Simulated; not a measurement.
# Sn2As4, r2SCAN: a self-consistent calculation at fixed positions

Program: an electronic-structure code (development build), plane waves with its own PAW datasets. The cell is a known structure type with other elements put in, at an estimated volume. It was generated, and needn't be a real material.

## Input

Lengths are in Å, energies in eV and positions fractional. Keys for the starting density, mixing and convergence are left out.

```yaml
crystal:
  lattice:
    - [5.753063, 0.0, 0.0]
    - [0.0, 5.753063, 0.0]
    - [0.0, 0.0, 3.869581]
  atoms:
    - { symbol: Sn, position: [0.0, 0.0, 0.0] }
    - { symbol: Sn, position: [0.5, 0.5, 0.5] }
    - { symbol: As, position: [0.30562, 0.30562, 0.0] }
    - { symbol: As, position: [0.19438, 0.80562, 0.5] }
    - { symbol: As, position: [0.69438, 0.69438, 0.0] }
    - { symbol: As, position: [0.80562, 0.19438, 0.5] }
kpoints:
  mp_grid: { grid: [3, 3, 5], shift: [0.5, 0.5, 0.5] }
magnetization:
  spin_polarized: false
scf:
  occupations: { method: fermi_dirac }
  lower_state_search: "off"
hamiltonian:
  pseudopotentials: { kind: paw }
  xc: r2scan
basis:
  ecutwfc: 500
```

## Result

- Free energy: -31529.5174 eV per cell, -5254.9196 eV per atom (its zero depends on the PAW datasets)
- Energy extrapolated to zero smearing: -31529.4364 eV per cell
- Valence electrons: 88
- k-points at the start of the run: 9
- Spin: not polarised

Electrons near each atom are the smooth valence density's integral over a sphere (radii in Å: Sn 1.40, As 1.40). The spheres may overlap, only waves up to 11 Å⁻¹ are summed, and the values aren't ionic charges.

| Atom | Electrons |
|---|---|
| Sn 1 | 12.72 |
| Sn 2 | 12.72 |
| As 3 | 14.24 |
| As 4 | 14.24 |
| As 5 | 14.24 |
| As 6 | 14.24 |

Long-wave Fourier components of the smooth valence density, as its integral over the cell times exp(-iG·r), in electrons:

| h k l | d, Å | Re | Im |
|---|---|---|---|
| 1 1 0 | 4.068 | 25.5 | 0.00 |
| 1 -1 0 | 4.068 | 25.5 | 0.00 |
| 0 1 1 | 3.211 | 2.80 | 0.00 |
| 0 1 -1 | 3.211 | 2.80 | 0.00 |
| 1 0 1 | 3.211 | 2.80 | 0.00 |
| 1 0 -1 | 3.211 | 2.80 | 0.00 |
| 0 2 0 | 2.877 | -14.2 | 0.00 |
| 2 0 0 | 2.877 | -14.2 | 0.00 |
| 1 1 1 | 2.804 | -33.9 | 0.00 |
| 1 1 -1 | 2.804 | -33.9 | 0.00 |
| 1 -1 1 | 2.804 | 33.9 | 0.00 |
| 1 -1 -1 | 2.804 | 33.9 | 0.00 |
| 1 2 0 | 2.573 | 21.8 | 0.00 |
| 1 -2 0 | 2.573 | -21.8 | 0.00 |

This state isn't known to be the ground state.
